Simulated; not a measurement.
# Sb2P2O10, a composed functional: a self-consistent calculation at fixed positions

Program: an electronic-structure code (development build), plane waves with its own PAW datasets. The cell is a slab in vacuum. It was generated, and needn't be a real material.

## Input

Lengths are in Å, energies in eV and positions fractional. Keys for the starting density, mixing and convergence are left out.

```yaml
crystal:
  lattice:
    - [5.43172, 0.0, 0.0]
    - [-0.897542, 5.331958, 0.0]
    - [0.0, 0.0, 14.90797]
  atoms:
    - { symbol: Sb, position: [0.254152, 0.270286, 0.236155] }
    - { symbol: Sb, position: [0.01491, 0.037999, 0.02201] }
    - { symbol: P, position: [0.479155, 0.824935, 0.131637] }
    - { symbol: P, position: [0.027296, 0.728607, 0.353024] }
    - { symbol: O, position: [0.287105, 0.771321, 0.401696] }
    - { symbol: O, position: [0.015261, 0.481191, 0.297003] }
    - { symbol: O, position: [0.211156, 0.76092, 0.079003] }
    - { symbol: O, position: [0.521853, 0.080245, 0.185407] }
    - { symbol: O, position: [0.693212, 0.814292, 0.068554] }
    - { symbol: O, position: [0.464665, 0.592776, 0.193468] }
    - { symbol: O, position: [0.802874, 0.722977, 0.414679] }
    - { symbol: O, position: [0.047502, 0.96477, 0.284256] }
    - { symbol: O, position: [0.058904, 0.253508, 0.128816] }
    - { symbol: O, position: [0.457396, 0.321327, 0.348181] }
kpoints:
  mp_grid: { grid: [4, 4, 1], shift: [0.5, 0.5, 0.0] }
magnetization:
  spin_polarized: false
scf:
  occupations: { method: gaussian, width: 0.1617 }
  lower_state_search: "off"
hamiltonian:
  pseudopotentials: { kind: paw }
  xc: { exchange: { pbe: 0.9, slater: 0.1 }, correlation: vwn5 }
basis:
  ecutwfc: 420
```

## Result

- Free energy: -20305.0752 eV per cell, -1450.3625 eV per atom (its zero depends on the PAW datasets)
- Energy extrapolated to zero smearing: -20304.9862 eV per cell
- Valence electrons: 100
- k-points at the start of the run: 8
- Spin: not polarised

Electrons near each atom are the smooth valence density's integral over a sphere (radii in Å: Sb 1.40, P 1.39, O 0.95). The spheres may overlap, only waves up to 11 Å⁻¹ are summed, and the values aren't ionic charges.

| Atom | Electrons |
|---|---|
| Sb 1 | 13.68 |
| Sb 2 | 13.08 |
| P 3 | 9.14 |
| P 4 | 8.99 |
| O 5 | 5.63 |
| O 6 | 5.88 |
| O 7 | 5.78 |
| O 8 | 5.87 |
| O 9 | 5.95 |
| O 10 | 5.94 |
| O 11 | 5.69 |
| O 12 | 5.88 |
| O 13 | 5.77 |
| O 14 | 5.38 |

Long-wave Fourier components of the smooth valence density, as the integral over the cell of the density times exp(-iG·r), in electrons:

| h k l | d, Å | Re | Im |
|---|---|---|---|
| 0 0 1 | 14.908 | 18.3 | -67.3 |
| 0 0 2 | 7.454 | -10.6 | -7.50 |
| 1 0 0 | 5.356 | 11.3 | -20.3 |
| 0 1 0 | 5.332 | 11.1 | 3.44 |
| 1 0 1 | 5.041 | -11.8 | -3.69 |
| 1 0 -1 | 5.041 | 24.8 | -1.14 |
| 0 1 1 | 5.021 | 12.9 | -4.23 |
| 0 1 -1 | 5.021 | 20.6 | -4.41 |
| 0 0 3 | 4.969 | 10.4 | -10.7 |
| 1 0 2 | 4.350 | 8.05 | 19.1 |
| 1 0 -2 | 4.350 | 12.2 | 8.30 |
| 0 1 2 | 4.337 | 8.58 | 8.99 |
| 0 1 -2 | 4.337 | 18.5 | 27.7 |
| 1 -1 0 | 4.138 | 20.5 | 3.85 |

This state isn't known to be the ground state.
